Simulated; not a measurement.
# AgSbS2, revPBE with spin-orbit coupling: a self-consistent calculation at fixed positions

Program: an electronic-structure code (development build), plane waves with its own PAW datasets. The cell is a known structure type with other elements put in, then strained and with its atoms displaced. It was generated, and needn't be a real material.

## Input

Lengths are in Å, energies in eV and positions fractional. Keys for the starting density, mixing and convergence are left out.

```yaml
crystal:
  lattice:
    - [3.71421, 0.041894, -0.120894]
    - [-1.820824, 3.328237, 0.135599]
    - [-2.054746, 1.245993, 6.702402]
  atoms:
    - { symbol: Ag, position: [0.520183, 0.472405, 0.466029] }
    - { symbol: Sb, position: [0.02889, 0.016319, 0.022482] }
    - { symbol: S, position: [0.202051, 0.713213, 0.752057] }
    - { symbol: S, position: [0.747771, 0.300006, 0.196635] }
kpoints:
  mp_grid: { grid: [6, 6, 3], shift: [0.5, 0.0, 0.0] }
magnetization:
  noncollinear: true
  spin_orbit: true
scf:
  occupations: { method: fermi_dirac }
hamiltonian:
  pseudopotentials: { kind: paw_fr }
  xc: revpbe
basis:
  ecutwfc: 420
```

## Result

- Free energy: -15900.0661 eV per cell, -3975.0165 eV per atom (its zero depends on the PAW datasets)
- Energy extrapolated to zero smearing: -15900.0619 eV per cell
- Valence electrons: 46
- k-points at the start of the run: 54
- Spin: spinor wavefunctions, with every site's spin moment under 0.01 μB

Electrons near each atom are the smooth valence density's integral over a sphere (radii in Å: Ag 1.40, Sb 1.40, S 1.32). The spheres may overlap, only waves up to 11 Å⁻¹ are summed, and the values aren't ionic charges.

| Atom | Electrons |
|---|---|
| Ag 1 | 17.89 |
| Sb 2 | 13.13 |
| S 3 | 5.24 |
| S 4 | 5.56 |

Long-wave Fourier components of the smooth valence density, as the integral over the cell of the density times exp(-iG·r), in electrons:

| h k l | d, Å | Re | Im |
|---|---|---|---|
| 0 0 1 | 6.601 | -2.24 | -5.11 |
| 0 0 2 | 3.301 | 15.9 | 1.16 |
| 0 1 0 | 3.274 | -5.46 | -3.19 |
| 0 1 1 | 3.215 | 15.5 | 2.08 |
| 1 0 0 | 3.215 | -3.19 | 0.19 |
| 1 -1 -1 | 3.209 | -2.53 | 7.06 |
| 1 0 -1 | 3.144 | 16.0 | -4.72 |
| 1 -1 0 | 2.986 | 15.8 | -5.43 |
| 1 -1 -2 | 2.796 | 21.6 | -6.88 |
| 0 1 -1 | 2.715 | 23.6 | -0.95 |
| 1 0 1 | 2.690 | 23.3 | -0.18 |
| 0 1 2 | 2.616 | -2.43 | -9.46 |
| 1 0 -2 | 2.569 | -3.62 | 6.95 |
| 1 -1 1 | 2.404 | -4.32 | -1.00 |

This state isn't known to be the ground state.
